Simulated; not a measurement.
# Tl2Al2F8, a composed functional: a self-consistent calculation at fixed positions

Program: an electronic-structure code (development build), plane waves with its own PAW datasets. The cell is strained, with displaced atoms. It was generated, and needn't be a real material.

## Input

Lengths are in Å, energies in eV and positions fractional. Keys for the starting density, mixing and convergence are left out.

```yaml
crystal:
  lattice:
    - [7.178546, 0.015008, 0.050662]
    - [0.007504, 3.592021, 0.01265]
    - [0.044521, 0.022232, 6.221584]
  atoms:
    - { symbol: Tl, position: [0.252801, 0.513508, 0.5001] }
    - { symbol: Tl, position: [0.744028, 0.524877, 0.496509] }
    - { symbol: Al, position: [0.004459, 0.001075, 0.991711] }
    - { symbol: Al, position: [0.494988, 0.980169, 0.986716] }
    - { symbol: F, position: [0.249993, 0.03718, 0.01244] }
    - { symbol: F, position: [0.75757, 0.011577, 0.994194] }
    - { symbol: F, position: [0.998767, 0.482842, 0.017189] }
    - { symbol: F, position: [0.496178, 0.501159, 0.017786] }
    - { symbol: F, position: [0.005996, 0.976636, 0.265933] }
    - { symbol: F, position: [0.504967, 0.994967, 0.27483] }
    - { symbol: F, position: [0.005113, 0.999051, 0.725553] }
    - { symbol: F, position: [0.501396, 0.020228, 0.742555] }
kpoints:
  mp_grid: { grid: [3, 5, 3], shift: [0.0, 0.5, 0.0] }
magnetization:
  spin_polarized: false
scf:
  occupations: { method: gaussian, width: 0.0189 }
  lower_state_search: "off"
hamiltonian:
  pseudopotentials: { kind: paw }
  xc:
    exchange: { pbe: { weight: 1.0, kappa: 0.692, mu: 0.1745 } }
    correlation: lda
basis:
  ecutwfc: 420
```

## Result

- Free energy: -30525.7397 eV per cell, -2543.8116 eV per atom (its zero depends on the PAW datasets)
- Energy extrapolated to zero smearing: -30525.7397 eV per cell
- Valence electrons: 88
- k-points at the start of the run: 23
- Spin: not polarised

Electrons near each atom are the smooth valence density's integral over a sphere (radii in Å: Tl 1.40, Al 1.40, F 0.96). The spheres may overlap, only waves up to 11 Å⁻¹ are summed, and the values aren't ionic charges.

| Atom | Electrons |
|---|---|
| Tl 1 | 11.12 |
| Tl 2 | 11.11 |
| Al 3 | 5.85 |
| Al 4 | 6.04 |
| F 5 | 6.87 |
| F 6 | 6.85 |
| F 7 | 6.86 |
| F 8 | 6.86 |
| F 9 | 6.80 |
| F 10 | 6.77 |
| F 11 | 6.81 |
| F 12 | 6.88 |

Long-wave Fourier components of the smooth valence density, as its integral over the cell times exp(-iG·r), in electrons:

| h k l | d, Å | Re | Im |
|---|---|---|---|
| 1 0 0 | 7.178 | -0.28 | -0.42 |
| 0 0 1 | 6.221 | 5.59 | -1.75 |
| 1 0 1 | 4.734 | 0.11 | -0.23 |
| 1 0 -1 | 4.668 | 0.96 | 0.00 |
| 0 1 0 | 3.592 | 9.06 | -0.05 |
| 2 0 0 | 3.589 | 9.21 | -0.66 |
| 1 1 0 | 3.217 | -0.68 | 0.68 |
| 1 -1 0 | 3.207 | 2.09 | -0.49 |
| 2 0 1 | 3.128 | 12.5 | 0.58 |
| 0 1 1 | 3.120 | 14.2 | -2.77 |
| 0 0 2 | 3.111 | 15.5 | -1.85 |
| 0 1 -1 | 3.101 | 10.9 | -5.25 |
| 2 0 -1 | 3.090 | 12.9 | 2.10 |
| 1 1 1 | 2.873 | -1.55 | -0.53 |

This state isn't known to be the ground state.
